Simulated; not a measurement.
# Ti2In2S2, a composed functional: a self-consistent calculation at fixed positions

Program: an electronic-structure code (development build), plane waves with its own PAW datasets. The cell is a known structure type with other elements put in, at an estimated volume. It was generated, and needn't be a real material.

## Input

Lengths are in Å, energies in eV and positions fractional. Keys for the starting density, mixing and convergence are left out.

```yaml
crystal:
  lattice:
    - [4.97890693, 0.0, 0.0]
    - [0.0, 5.97918345, 0.0]
    - [0.0, 0.0, 3.6864145]
  atoms:
    - { symbol: Ti, position: [0.2806, 0.0, 0.0], spin: 1.0 }
    - { symbol: Ti, position: [0.7194, 0.5, 0.5], spin: 1.0 }
    - { symbol: In, position: [0.0412, 0.374, 0.0] }
    - { symbol: In, position: [0.9588, 0.874, 0.5] }
    - { symbol: S, position: [0.454, 0.6337, 0.0] }
    - { symbol: S, position: [0.546, 0.1337, 0.5] }
kpoints:
  mp_grid: { grid: [4, 3, 5], shift: [0, 0, 0] }
magnetization:
  spin_polarized: true
scf:
  occupations: { method: cold, width: 0.2316 }
hamiltonian:
  pseudopotentials: { kind: paw }
  xc:
    exchange: hjs_pbesol
    correlation: pbesol
    exx: { coeff: 0.292, omega: 0.216 }
basis:
  ecutwfc: 420
```

## Result

- Free energy: -17852.8747 eV per cell, -2975.4791 eV per atom (its zero depends on the PAW datasets)
- Energy extrapolated to zero smearing: -17852.8762 eV per cell
- Valence electrons: 62
- k-points at the start of the run: 18
- Spin: collinear
- Total spin moment of the cell: about 1.8 μB

Electrons near each atom are the smooth valence density's integral over a sphere (radii in Å: Ti 1.40, In 1.40, S 1.32). The spheres may overlap, only waves up to 11 Å⁻¹ are summed, and the values aren't ionic charges. The spin moments are the program's own, from other spheres that don't overlap.

| Atom | Electrons | Spin moment, μB |
|---|---|---|
| Ti 1 | 11.23 | 0.58 |
| Ti 2 | 11.23 | 0.58 |
| In 3 | 11.77 | 0.02 |
| In 4 | 11.77 | 0.02 |
| S 5 | 5.57 | -0.01 |
| S 6 | 5.57 | -0.01 |

Long-wave Fourier components of the smooth valence density, as its integral over the cell times exp(-iG·r), in electrons:

| h k l | d, Å | Re | Im |
|---|---|---|---|
| 1 0 0 | 4.979 | 7.91 | 0.00 |
| 1 1 0 | 3.826 | -1.80 | -12.2 |
| 1 -1 0 | 3.826 | 1.80 | -12.2 |
| 0 1 1 | 3.138 | 0.27 | -6.94 |
| 0 1 -1 | 3.138 | 0.27 | -6.94 |
| 0 2 0 | 2.990 | 13.7 | 9.73 |
| 1 0 1 | 2.963 | 0.00 | -19.3 |
| 1 0 -1 | 2.963 | 0.00 | -19.3 |
| 1 1 1 | 2.655 | -8.93 | -12.2 |
| 1 1 -1 | 2.655 | -8.93 | -12.2 |
| 1 -1 1 | 2.655 | -8.93 | 12.2 |
| 1 -1 -1 | 2.655 | -8.93 | 12.2 |
| 1 2 0 | 2.563 | -2.15 | 16.1 |
| 1 -2 0 | 2.563 | -2.15 | -16.1 |

This state isn't known to be the ground state.
